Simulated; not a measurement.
# Ge4Si2, a composed functional: a self-consistent calculation at fixed positions

Program: an electronic-structure code (development build), plane waves with its own PAW datasets. The cell is a known structure type with other elements put in, at an estimated volume. It was generated, and needn't be a real material.

## Input

Lengths are in Å, energies in eV and positions fractional. Keys for the starting density, mixing and convergence are left out.

```yaml
crystal:
  lattice:
    - [0.0, 3.867175, 0.0]
    - [3.867175, 0.0, 0.0]
    - [1.933587, 1.933587, -6.509713]
  atoms:
    - { symbol: Ge, position: [0.41, 0.41, 0.18] }
    - { symbol: Ge, position: [0.16, 0.66, 0.68] }
    - { symbol: Ge, position: [0.34, 0.84, 0.32] }
    - { symbol: Ge, position: [0.59, 0.59, 0.82] }
    - { symbol: Si, position: [0.0, 0.0, 0.0] }
    - { symbol: Si, position: [0.75, 0.25, 0.5] }
kpoints:
  mp_grid: { grid: [3, 3, 2], shift: [0, 0, 0] }
magnetization:
  spin_polarized: false
scf:
  occupations: { method: fermi_dirac }
hamiltonian:
  pseudopotentials: { kind: paw }
  xc: { preset: r2scan0, exx: 0.242 }
basis:
  ecutwfc: 500
```

## Result

The hybrid ran on the mesh above. Its free energy and density were then corrected to a 5×5×3 mesh, by adding the change that an r2SCAN run showed between the two meshes.

- Free energy: -18477.0345 eV per cell, -3079.5057 eV per atom (its zero depends on the PAW datasets)
- Valence electrons: 64
- k-points at the start of the run: 8
- Spin: not polarised

Electrons near each atom are the smooth valence density's integral over a sphere (radii in Å: Ge 1.40, Si 1.40). The spheres may overlap, only waves up to 11 Å⁻¹ are summed, and the values aren't ionic charges.

| Atom | Electrons |
|---|---|
| Ge 1 | 13.68 |
| Ge 2 | 13.68 |
| Ge 3 | 13.68 |
| Ge 4 | 13.68 |
| Si 5 | 3.02 |
| Si 6 | 3.02 |

Long-wave Fourier components of the smooth valence density, as its integral over the cell times exp(-iG·r), in electrons:

| h k l | d, Å | Re | Im |
|---|---|---|---|
| 0 1 1 | 3.707 | -16.5 | -16.5 |
| 1 0 1 | 3.707 | -16.5 | 16.5 |
| 0 1 0 | 3.707 | -16.5 | 16.5 |
| 1 0 0 | 3.707 | -16.5 | -16.5 |
| 0 0 2 | 3.255 | -23.3 | 0.00 |
| 0 1 2 | 2.887 | 3.29 | -3.29 |
| 0 1 -1 | 2.887 | 3.28 | 3.28 |
| 1 0 2 | 2.887 | 3.29 | 3.29 |
| 1 0 -1 | 2.887 | 3.28 | -3.28 |
| 1 1 0 | 2.521 | 15.7 | 0.00 |
| 1 1 2 | 2.521 | 15.8 | 0.00 |
| 1 -1 1 | 2.521 | 15.8 | 0.00 |
| 1 -1 -1 | 2.521 | 15.8 | 0.00 |
| 0 1 3 | 2.160 | 14.9 | 14.9 |

This state isn't known to be the ground state.
